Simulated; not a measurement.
# CaMg2As2, PBE: a self-consistent calculation at fixed positions

Program: an electronic-structure code (development build), plane waves with its own PAW datasets. The cell is disordered. It was generated, and needn't be a real material.

## Input

Lengths are in Å, energies in eV and positions fractional. Keys for the starting density, mixing and convergence are left out.

```yaml
crystal:
  lattice:
    - [5.802254, 1.665564, -0.419094]
    - [0.386532, 4.740862, -0.862727]
    - [-0.912477, 0.214846, 4.617261]
  atoms:
    - { symbol: Ca, position: [0.40911, 0.553721, 0.571319] }
    - { symbol: Mg, position: [0.967192, 0.921129, 0.032888] }
    - { symbol: Mg, position: [0.358888, 0.135135, 0.994977] }
    - { symbol: As, position: [0.725495, 0.875486, 0.455066] }
    - { symbol: As, position: [0.961412, 0.305399, 0.536259] }
kpoints:
  mp_grid: { grid: [3, 4, 4], shift: [0.5, 0.5, 0.5] }
magnetization:
  spin_polarized: false
scf:
  occupations: { method: fermi_dirac }
  lower_state_search: "off"
hamiltonian:
  pseudopotentials: { kind: paw }
  xc: pbe
basis:
  ecutwfc: 420
```

## Result

- Free energy: -15377.7146 eV per cell, -3075.5429 eV per atom (its zero depends on the PAW datasets)
- Energy extrapolated to zero smearing: -15377.6772 eV per cell
- Valence electrons: 60
- k-points at the start of the run: 24
- Spin: not polarised

Electrons near each atom are the smooth valence density's integral over a sphere (radii in Å: Ca 1.40, Mg 1.40, As 1.40). The spheres may overlap, only waves up to 11 Å⁻¹ are summed, and the values aren't ionic charges.

| Atom | Electrons |
|---|---|
| Ca 1 | 8.43 |
| Mg 2 | 8.85 |
| Mg 3 | 8.91 |
| As 4 | 14.00 |
| As 5 | 13.94 |

Long-wave Fourier components of the smooth valence density, as the integral over the cell of the density times exp(-iG·r), in electrons:

| h k l | d, Å | Re | Im |
|---|---|---|---|
| 1 0 0 | 5.529 | 7.02 | 6.77 |
| 0 0 1 | 4.563 | -14.2 | 1.04 |
| 0 1 0 | 4.502 | 10.3 | -2.77 |
| 1 1 0 | 4.266 | -6.01 | 1.66 |
| 1 0 -1 | 3.936 | -6.33 | -14.1 |
| 1 1 -1 | 3.526 | -2.35 | 4.16 |
| 0 1 -1 | 3.315 | 8.11 | 5.28 |
| 1 0 1 | 3.212 | 2.72 | -14.7 |
| 0 1 1 | 3.105 | 16.4 | -7.55 |
| 1 -1 0 | 3.027 | 11.7 | 12.0 |
| 1 1 1 | 2.822 | 6.23 | 9.65 |
| 2 1 0 | 2.817 | 1.57 | -11.1 |
| 2 0 0 | 2.764 | 6.32 | 15.6 |
| 2 1 -1 | 2.719 | 12.0 | 31.6 |

This state isn't known to be the ground state.
